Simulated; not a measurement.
# Cs2Co2Cl6, PBE: a self-consistent calculation at fixed positions

Program: an electronic-structure code (development build), plane waves with its own PAW datasets. The cell is strained, with displaced atoms. It was generated, and needn't be a real material.

## Input

Lengths are in Å, energies in eV and positions fractional. Keys for the starting density, mixing and convergence are left out.

```yaml
crystal:
  lattice:
    - [7.278397, -0.043257, -0.168653]
    - [-3.67666, 5.942523, 0.276539]
    - [-0.141245, 0.185878, 5.991152]
  atoms:
    - { symbol: Cs, position: [0.330327, 0.663324, 0.80605] }
    - { symbol: Cs, position: [0.648226, 0.298273, 0.234231] }
    - { symbol: Co, position: [0.999429, 0.000806, 0.995682] }
    - { symbol: Co, position: [0.999865, 0.962706, 0.528794] }
    - { symbol: Cl, position: [0.164384, 0.833799, 0.253348] }
    - { symbol: Cl, position: [0.295523, 0.135514, 0.747657] }
    - { symbol: Cl, position: [0.165157, 0.318912, 0.263909] }
    - { symbol: Cl, position: [0.855777, 0.141539, 0.750094] }
    - { symbol: Cl, position: [0.670141, 0.848477, 0.225588] }
    - { symbol: Cl, position: [0.841727, 0.701196, 0.796445] }
kpoints:
  mp_grid: { grid: [3, 3, 3], shift: [0.5, 0.5, 0.5] }
magnetization:
  spin_polarized: false
scf:
  occupations: { method: fermi_dirac }
  lower_state_search: "off"
hamiltonian:
  pseudopotentials: { kind: paw }
  xc: pbe
basis:
  ecutwfc: 420
```

## Result

- Free energy: -28080.5862 eV per cell, -2808.0586 eV per atom (its zero depends on the PAW datasets)
- Energy extrapolated to zero smearing: -28080.4163 eV per cell
- Valence electrons: 94
- k-points at the start of the run: 14
- Spin: not polarised

Electrons near each atom are the smooth valence density's integral over a sphere (radii in Å: Cs 1.40, Co 1.39, Cl 1.28). The spheres may overlap, only waves up to 11 Å⁻¹ are summed, and the values aren't ionic charges.

| Atom | Electrons |
|---|---|
| Cs 1 | 6.71 |
| Cs 2 | 6.70 |
| Co 3 | 16.63 |
| Co 4 | 16.50 |
| Cl 5 | 6.20 |
| Cl 6 | 6.27 |
| Cl 7 | 6.19 |
| Cl 8 | 6.27 |
| Cl 9 | 6.20 |
| Cl 10 | 6.35 |

Long-wave Fourier components of the smooth valence density, as its integral over the cell times exp(-iG·r), in electrons:

| h k l | d, Å | Re | Im |
|---|---|---|---|
| 1 -1 0 | 6.222 | 32.3 | -1.74 |
| 1 0 0 | 6.167 | 32.4 | -1.54 |
| 0 0 1 | 5.977 | 5.04 | 2.55 |
| 0 1 0 | 5.912 | 34.9 | 4.05 |
| 1 -1 -1 | 4.476 | 0.90 | -1.70 |
| 0 1 1 | 4.342 | -2.91 | 3.76 |
| 1 0 -1 | 4.305 | -1.54 | -3.93 |
| 1 0 1 | 4.279 | 0.00 | 6.64 |
| 1 -1 1 | 4.162 | 0.21 | 9.30 |
| 0 1 -1 | 4.077 | 2.00 | -3.71 |
| 2 -1 0 | 3.636 | 26.7 | -2.41 |
| 1 -2 0 | 3.480 | 25.0 | -6.20 |
| 1 1 0 | 3.450 | 25.9 | 4.05 |
| 2 -1 -1 | 3.172 | 3.37 | 0.46 |

This state isn't known to be the ground state.
